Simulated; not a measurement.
# CdSnNa2S4, PBE: a self-consistent calculation at fixed positions

Program: an electronic-structure code (development build), plane waves with its own PAW datasets. The cell is strained, with displaced atoms. It was generated, and needn't be a real material.

## Input

Lengths are in Å, energies in eV and positions fractional. Keys for the starting density, mixing and convergence are left out.

```yaml
crystal:
  lattice:
    - [4.714576, 4.781983, -0.012271]
    - [4.732676, -4.799816, -0.010901]
    - [4.742525, -0.00825, -4.783342]
  atoms:
    - { symbol: Cd, position: [0.010337, 0.980479, 0.491971] }
    - { symbol: Sn, position: [0.223957, 0.719747, 0.021497] }
    - { symbol: Na, position: [0.818282, 0.236206, 0.987029] }
    - { symbol: Na, position: [0.518008, 0.463559, 0.527469] }
    - { symbol: S, position: [0.632472, 0.84167, 0.978684] }
    - { symbol: S, position: [0.18322, 0.404095, 0.976774] }
    - { symbol: S, position: [0.399118, 0.093894, 0.523918] }
    - { symbol: S, position: [0.92489, 0.700244, 0.391282] }
kpoints:
  mp_grid: { grid: [4, 4, 4], shift: [0.0, 0.5, 0.5] }
magnetization:
  spin_polarized: false
scf:
  occupations: { method: fermi_dirac }
  lower_state_search: "off"
hamiltonian:
  pseudopotentials: { kind: paw }
  xc: pbe
basis:
  ecutwfc: 420
```

## Result

- Free energy: -20864.9514 eV per cell, -2608.1189 eV per atom (its zero depends on the PAW datasets)
- Energy extrapolated to zero smearing: -20864.9514 eV per cell
- Valence electrons: 76
- k-points at the start of the run: 32
- Spin: not polarised

Electrons near each atom are the smooth valence density's integral over a sphere (radii in Å: Cd 1.40, Sn 1.40, Na 1.40, S 1.32). The spheres may overlap, only waves up to 11 Å⁻¹ are summed, and the values aren't ionic charges.

| Atom | Electrons |
|---|---|
| Cd 1 | 18.64 |
| Sn 2 | 12.38 |
| Na 3 | 8.21 |
| Na 4 | 8.40 |
| S 5 | 5.21 |
| S 6 | 5.39 |
| S 7 | 5.22 |
| S 8 | 5.48 |

Long-wave Fourier components of the smooth valence density, as the integral over the cell of the density times exp(-iG·r), in electrons:

| h k l | d, Å | Re | Im |
|---|---|---|---|
| 0 1 1 | 5.517 | -9.54 | 2.82 |
| 1 0 1 | 5.504 | -5.49 | -9.01 |
| 0 1 0 | 5.494 | 9.31 | 6.84 |
| 1 0 0 | 5.479 | 13.6 | -5.77 |
| 1 -1 0 | 4.791 | 7.34 | -1.49 |
| 0 0 1 | 4.772 | -5.01 | -1.25 |
| 1 1 1 | 4.723 | -5.94 | -1.48 |
| 1 -1 1 | 3.381 | -35.7 | 21.1 |
| 1 -1 -1 | 3.380 | -30.9 | 19.5 |
| 0 2 1 | 3.370 | -36.6 | 1.98 |
| 1 1 2 | 3.368 | 24.8 | -1.29 |
| 2 0 1 | 3.357 | -37.2 | -4.83 |
| 1 1 0 | 3.346 | 24.8 | 5.57 |
| 1 -2 -1 | 2.889 | -8.64 | 3.95 |

This state isn't known to be the ground state.
